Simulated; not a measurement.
# Si2Se2Zr2, PBE: a self-consistent calculation at fixed positions

Program: an electronic-structure code (development build), plane waves with its own PAW datasets. The cell is strained, with displaced atoms. It was generated, and needn't be a real material.

## Input

Lengths are in Å, energies in eV and positions fractional. Keys for the starting density, mixing and convergence are left out.

```yaml
crystal:
  lattice:
    - [3.720899, -0.0011, -0.058104]
    - [-0.0011, 3.683628, -0.001208]
    - [-0.134036, -0.002787, 8.61876]
  atoms:
    - { symbol: Si, position: [0.00099, 0.944935, 0.976853] }
    - { symbol: Si, position: [0.510972, 0.494266, 0.01426] }
    - { symbol: Se, position: [0.53136, 0.969919, 0.638472] }
    - { symbol: Se, position: [0.012903, 0.421322, 0.371861] }
    - { symbol: Zr, position: [0.464759, 0.979019, 0.239108] }
    - { symbol: Zr, position: [0.962264, 0.474576, 0.725097] }
kpoints:
  mp_grid: { grid: [5, 5, 2], shift: [0.5, 0.5, 0.0] }
magnetization:
  spin_polarized: false
scf:
  occupations: { method: fermi_dirac }
  lower_state_search: "off"
hamiltonian:
  pseudopotentials: { kind: paw }
  xc: pbe
basis:
  ecutwfc: 420
```

## Result

- Free energy: -20582.8508 eV per cell, -3430.4751 eV per atom (its zero depends on the PAW datasets)
- Energy extrapolated to zero smearing: -20582.8269 eV per cell
- Valence electrons: 64
- k-points at the start of the run: 26
- Spin: not polarised

Electrons near each atom are the smooth valence density's integral over a sphere (radii in Å: Si 1.40, Se 1.40, Zr 1.40). The spheres may overlap, only waves up to 11 Å⁻¹ are summed, and the values aren't ionic charges.

| Atom | Electrons |
|---|---|
| Si 1 | 3.41 |
| Si 2 | 3.43 |
| Se 3 | 15.25 |
| Se 4 | 15.12 |
| Zr 5 | 10.03 |
| Zr 6 | 10.09 |

Long-wave Fourier components of the smooth valence density, as the integral over the cell of the density times exp(-iG·r), in electrons:

| h k l | d, Å | Re | Im |
|---|---|---|---|
| 0 0 1 | 8.616 | -14.3 | 0.73 |
| 0 0 2 | 4.308 | -14.4 | -3.23 |
| 1 0 0 | 3.720 | 0.17 | 1.64 |
| 0 1 0 | 3.684 | 1.18 | -3.18 |
| 1 0 -1 | 3.454 | 3.41 | 2.69 |
| 0 1 -1 | 3.388 | 4.99 | -0.28 |
| 0 1 1 | 3.386 | -2.76 | 6.56 |
| 1 0 1 | 3.377 | -7.67 | -5.02 |
| 0 0 3 | 2.872 | 19.9 | -1.13 |
| 1 0 -2 | 2.860 | -1.65 | -20.7 |
| 0 1 -2 | 2.801 | -8.29 | 18.3 |
| 0 1 2 | 2.799 | 5.01 | -17.7 |
| 1 0 2 | 2.773 | 4.59 | 19.6 |
| 1 -1 0 | 2.618 | -26.0 | 7.94 |

This state isn't known to be the ground state.
